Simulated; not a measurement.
# MgC2N2S2, HSE06: a self-consistent calculation at fixed positions

Program: an electronic-structure code (development build), plane waves with its own PAW datasets. The cell is a known structure type with other elements put in, at an estimated volume. It was generated, and needn't be a real material.

## Input

Lengths are in Å, energies in eV and positions fractional. Keys for the starting density, mixing and convergence are left out.

```yaml
crystal:
  lattice:
    - [0.0, 3.859208, 0.0]
    - [5.488771, -1.929604, 0.0]
    - [1.745991, 0.0, -6.144819]
  atoms:
    - { symbol: Mg, position: [0.0, 0.0, 0.0] }
    - { symbol: C, position: [0.76443, 0.52886, 0.78138] }
    - { symbol: C, position: [0.23557, 0.47114, 0.21862] }
    - { symbol: "N", position: [0.86195, 0.7239, 0.82706] }
    - { symbol: "N", position: [0.13805, 0.2761, 0.17294] }
    - { symbol: S, position: [0.61852, 0.23704, 0.73194] }
    - { symbol: S, position: [0.38148, 0.76296, 0.26806] }
kpoints:
  mp_grid: { grid: [3, 2, 2], shift: [0, 0, 0] }
magnetization:
  spin_polarized: false
scf:
  occupations: { method: fermi_dirac, width: 0.0965 }
hamiltonian:
  pseudopotentials: { kind: paw }
  xc: hse06
basis:
  ecutwfc: 420
```

## Result

The hybrid ran on the mesh above. Its free energy and density were then corrected to a 5×4×3 mesh, by adding the change that a PBE run showed between the two meshes.

- Free energy: -5000.0004 eV per cell, -714.2858 eV per atom (its zero depends on the PAW datasets)
- Valence electrons: 40
- k-points at the start of the run: 8
- Spin: not polarised

Electrons near each atom are the smooth valence density's integral over a sphere (radii in Å: Mg 1.40, C 1.06, N 1.02, S 1.32). The spheres may overlap, only waves up to 11 Å⁻¹ are summed, and the values aren't ionic charges.

| Atom | Electrons |
|---|---|
| Mg 1 | 9.07 |
| C 2 | 4.66 |
| C 3 | 4.66 |
| N 4 | 5.31 |
| N 5 | 5.31 |
| S 6 | 5.57 |
| S 7 | 5.57 |

Long-wave Fourier components of the smooth valence density, as its integral over the cell times exp(-iG·r), in electrons:

| h k l | d, Å | Re | Im |
|---|---|---|---|
| 0 0 1 | 6.145 | 13.3 | 0.00 |
| 0 1 0 | 5.280 | 1.51 | 0.00 |
| 0 1 1 | 4.688 | 6.26 | 0.00 |
| 1 0 0 | 3.625 | 8.16 | 0.00 |
| 1 -1 0 | 3.625 | 8.16 | 0.00 |
| 0 1 -1 | 3.553 | 6.91 | 0.00 |
| 1 0 1 | 3.259 | -3.42 | 0.00 |
| 1 -1 -1 | 3.259 | -3.42 | 0.00 |
| 0 0 2 | 3.072 | -5.98 | 0.00 |
| 0 1 2 | 3.041 | 4.27 | 0.00 |
| 1 0 -1 | 3.001 | 21.8 | 0.00 |
| 1 -1 1 | 3.001 | 21.8 | 0.00 |
| 0 2 1 | 2.709 | 9.16 | 0.00 |
| 0 2 0 | 2.640 | 0.08 | 0.00 |

This state isn't known to be the ground state.
